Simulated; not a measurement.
# MnTiF6, r2SCAN +U: a self-consistent calculation at fixed positions

Program: an electronic-structure code (development build), plane waves with its own PAW datasets. The cell is a known structure type with other elements put in, at an estimated volume. It was generated, and needn't be a real material.

## Input

Lengths are in Å, energies in eV and positions fractional. Keys for the starting density, mixing and convergence are left out.

```yaml
crystal:
  lattice:
    - [0.0, 4.052684, 4.052684]
    - [4.052684, 0.0, 4.052684]
    - [4.052684, 4.052684, 0.0]
  atoms:
    - { symbol: Mn, position: [0.0, 0.0, 0.0] }
    - { symbol: Ti, position: [0.5, 0.5, 0.5] }
    - { symbol: F, position: [0.748, 0.252, 0.252] }
    - { symbol: F, position: [0.252, 0.748, 0.252] }
    - { symbol: F, position: [0.252, 0.748, 0.748] }
    - { symbol: F, position: [0.748, 0.252, 0.748] }
    - { symbol: F, position: [0.252, 0.252, 0.748] }
    - { symbol: F, position: [0.748, 0.748, 0.252] }
kpoints:
  mp_grid: { grid: [4, 4, 4], shift: [0.0, 0.0, 0.0] }
magnetization:
  spin_polarized: true
  magnetic_field: 12.33
scf:
  occupations: { method: fermi_dirac }
hamiltonian:
  pseudopotentials: { kind: paw }
  xc: r2scan
  hubbard:
    projectors: all-electron-ortho-atomic
    sites:
      - { species: Mn, l: d, u_eff: 4.63 }
      - { species: Ti, l: d, u_eff: 6.74 }
basis:
  ecutwfc: 500
```

## Result

- Free energy: -11270.4139 eV per cell, -1408.8017 eV per atom (its zero depends on the PAW datasets)
- Energy extrapolated to zero smearing: -11270.4139 eV per cell
- Valence electrons: 69
- k-points at the start of the run: 36 (the crystal's symmetry wasn't imposed)
- Spin: collinear
- Total spin moment of the cell: about 5.0 μB

Electrons near each atom are the smooth valence density's integral over a sphere (radii in Å: Mn 1.40, Ti 1.40, F 0.96). The spheres may overlap, only waves up to 11 Å⁻¹ are summed, and the values aren't ionic charges. The spin moments are the program's own, from other spheres that don't overlap.

| Atom | Electrons | Spin moment, μB |
|---|---|---|
| Mn 1 | 14.27 | 4.19 |
| Ti 2 | 10.83 | 0.15 |
| F 3 | 6.75 | 0.00 |
| F 4 | 6.75 | 0.00 |
| F 5 | 6.75 | 0.00 |
| F 6 | 6.75 | 0.00 |
| F 7 | 6.75 | 0.00 |
| F 8 | 6.75 | 0.00 |

Long-wave Fourier components of the smooth valence density, as the integral over the cell of the density times exp(-iG·r), in electrons:

| h k l | d, Å | Re | Im |
|---|---|---|---|
| 0 0 1 | 4.680 | 2.98 | 0.00 |
| 0 1 0 | 4.680 | 2.97 | 0.00 |
| 1 0 0 | 4.680 | 2.97 | 0.00 |
| 1 1 1 | 4.680 | 2.97 | 0.00 |
| 0 1 1 | 4.053 | 32.3 | 0.00 |
| 1 0 1 | 4.053 | 32.3 | 0.00 |
| 1 1 0 | 4.053 | 32.3 | 0.00 |
| 0 1 -1 | 2.866 | 5.86 | 0.00 |
| 1 0 -1 | 2.866 | 5.86 | 0.00 |
| 1 1 2 | 2.866 | 5.86 | 0.00 |
| 1 2 1 | 2.866 | 5.86 | 0.00 |
| 1 -1 0 | 2.866 | 5.86 | 0.00 |
| 2 1 1 | 2.866 | 5.86 | 0.00 |
| 0 1 2 | 2.444 | 3.37 | 0.00 |

This state isn't known to be the ground state.
